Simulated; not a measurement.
# K2Bi2Os2, PBE: a self-consistent calculation at fixed positions

Program: an electronic-structure code (development build), plane waves with its own PAW datasets. The cell is a known structure type with other elements put in, then strained and with its atoms displaced. It was generated, and needn't be a real material.

## Input

Lengths are in Å, energies in eV and positions fractional. Keys for the starting density, mixing and convergence are left out.

```yaml
crystal:
  lattice:
    - [4.798907, 0.041537, -0.021147]
    - [0.041537, 4.684292, 0.071545]
    - [-0.0371, 0.125517, 8.251874]
  atoms:
    - { symbol: K, position: [0.013386, 0.508505, 0.64676] }
    - { symbol: K, position: [0.509236, 0.003869, 0.344608] }
    - { symbol: Bi, position: [0.027255, 0.496672, 0.200114] }
    - { symbol: Bi, position: [0.507725, 0.011181, 0.792171] }
    - { symbol: Os, position: [0.975434, 0.022874, 0.018393] }
    - { symbol: Os, position: [0.480947, 0.496148, 0.000812] }
kpoints:
  mp_grid: { grid: [4, 4, 3], shift: [0.0, 0.0, 0.5] }
magnetization:
  spin_polarized: false
scf:
  occupations: { method: fermi_dirac }
  lower_state_search: "off"
hamiltonian:
  pseudopotentials: { kind: paw }
  xc: pbe
basis:
  ecutwfc: 420
```

## Result

- Free energy: -50634.2545 eV per cell, -8439.0424 eV per atom (its zero depends on the PAW datasets)
- Energy extrapolated to zero smearing: -50634.1942 eV per cell
- Valence electrons: 80
- k-points at the start of the run: 26
- Spin: not polarised

Electrons near each atom are the smooth valence density's integral over a sphere (radii in Å: K 1.40, Bi 1.40, Os 1.40). The spheres may overlap, only waves up to 11 Å⁻¹ are summed, and the values aren't ionic charges.

| Atom | Electrons |
|---|---|
| K 1 | 7.85 |
| K 2 | 7.86 |
| Bi 3 | 12.98 |
| Bi 4 | 12.88 |
| Os 5 | 14.47 |
| Os 6 | 14.46 |

Long-wave Fourier components of the smooth valence density, as its integral over the cell times exp(-iG·r), in electrons:

| h k l | d, Å | Re | Im |
|---|---|---|---|
| 0 0 1 | 8.249 | 28.0 | -1.86 |
| 1 0 0 | 4.798 | -0.23 | -1.14 |
| 0 1 0 | 4.682 | -0.14 | -2.96 |
| 1 0 -1 | 4.164 | 1.25 | 11.0 |
| 1 0 1 | 4.131 | -1.17 | -10.7 |
| 0 1 1 | 4.126 | -0.50 | 6.00 |
| 0 0 2 | 4.124 | 1.35 | -3.86 |
| 0 1 -1 | 4.019 | -0.30 | -10.4 |
| 1 1 0 | 3.381 | -8.57 | 5.20 |
| 1 -1 0 | 3.322 | -8.90 | 5.75 |
| 1 1 1 | 3.146 | 20.4 | 0.34 |
| 0 1 2 | 3.143 | -1.04 | 15.7 |
| 1 0 -2 | 3.142 | 2.15 | 21.8 |
| 1 0 2 | 3.113 | -0.63 | -19.5 |

This state isn't known to be the ground state.
